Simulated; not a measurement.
# Nb3CsO10Sr2, r2SCAN: a self-consistent calculation at fixed positions

Program: an electronic-structure code (development build), plane waves with its own PAW datasets. The cell is strained, with displaced atoms. It was generated, and needn't be a real material.

## Input

Lengths are in Å, energies in eV and positions fractional. Keys for the starting density, mixing and convergence are left out.

```yaml
crystal:
  lattice:
    - [3.86695945, -0.01511411, -0.00013893]
    - [-0.01511411, 3.87048336, 0.12284365]
    - [-0.000548, 0.48455922, 15.12478059]
  atoms:
    - { symbol: Nb, position: [0.98253048, 0.99032287, 0.28356767] }
    - { symbol: Nb, position: [0.00229452, 0.98871548, 0.72152811] }
    - { symbol: Cs, position: [0.49724151, 0.50127895, 0.50104608] }
    - { symbol: Nb, position: [0.99753893, 0.00296473, 0.99714789] }
    - { symbol: O, position: [0.01451425, 0.0082157, 0.13419564] }
    - { symbol: O, position: [0.99388254, 0.00578812, 0.87446405] }
    - { symbol: O, position: [0.99303414, 0.50144257, 0.99874777] }
    - { symbol: O, position: [0.49734582, 0.01101446, 0.00165875] }
    - { symbol: Sr, position: [0.49356013, 0.49559176, 0.14315505] }
    - { symbol: Sr, position: [0.50412893, 0.49919133, 0.85432319] }
    - { symbol: O, position: [0.99614611, 0.99962272, 0.39018354] }
    - { symbol: O, position: [0.01766301, 0.99493994, 0.6097918] }
    - { symbol: O, position: [0.0087331, 0.49012414, 0.26042964] }
    - { symbol: O, position: [0.49949298, 0.00584625, 0.2620134] }
    - { symbol: O, position: [0.99580811, 0.50470698, 0.74632087] }
    - { symbol: O, position: [0.49872093, 0.01223054, 0.74432032] }
kpoints:
  mp_grid: { grid: [5, 5, 2], shift: [0.0, 0.5, 0.5] }
magnetization:
  spin_polarized: false
scf:
  occupations: { method: fermi_dirac, width: 0.1012 }
  lower_state_search: "off"
hamiltonian:
  pseudopotentials: { kind: paw }
  xc: r2scan
basis:
  ecutwfc: 500
```

## Result

- Free energy: -32194.1292 eV per cell, -2012.1331 eV per atom (its zero depends on the PAW datasets)
- Energy extrapolated to zero smearing: -32194.1286 eV per cell
- Valence electrons: 128
- k-points at the start of the run: 25
- Spin: not polarised

Electrons near each atom are the smooth valence density's integral over a sphere (radii in Å: Nb 1.40, Cs 1.40, O 0.95, Sr 1.40). The spheres may overlap, only waves up to 11 Å⁻¹ are summed, and the values aren't ionic charges.

| Atom | Electrons |
|---|---|
| Nb 1 | 13.02 |
| Nb 2 | 12.69 |
| Cs 3 | 6.69 |
| Nb 4 | 12.46 |
| O 5 | 5.74 |
| O 6 | 5.84 |
| O 7 | 5.88 |
| O 8 | 5.88 |
| Sr 9 | 8.07 |
| Sr 10 | 8.11 |
| O 11 | 5.98 |
| O 12 | 5.84 |
| O 13 | 5.85 |
| O 14 | 5.87 |
| O 15 | 5.87 |
| O 16 | 5.86 |

Long-wave Fourier components of the smooth valence density, as the integral over the cell of the density times exp(-iG·r), in electrons:

| h k l | d, Å | Re | Im |
|---|---|---|---|
| 0 0 1 | 15.102 | 20.6 | 0.15 |
| 0 0 2 | 7.551 | -16.5 | 1.85 |
| 0 0 3 | 5.034 | 12.6 | 0.30 |
| 1 0 0 | 3.867 | 29.0 | -0.03 |
| 0 1 0 | 3.865 | 29.1 | -0.57 |
| 0 1 1 | 3.803 | 0.47 | -1.45 |
| 0 0 4 | 3.775 | 24.2 | -1.22 |
| 1 0 1 | 3.746 | 1.59 | 0.33 |
| 1 0 -1 | 3.746 | 1.10 | 0.29 |
| 0 1 -1 | 3.688 | 1.67 | -0.98 |
| 0 1 2 | 3.533 | -6.48 | 0.12 |
| 1 0 2 | 3.442 | -8.29 | 0.78 |
| 1 0 -2 | 3.441 | -4.30 | -1.38 |
| 0 1 -2 | 3.354 | -6.08 | -1.15 |

This state isn't known to be the ground state.
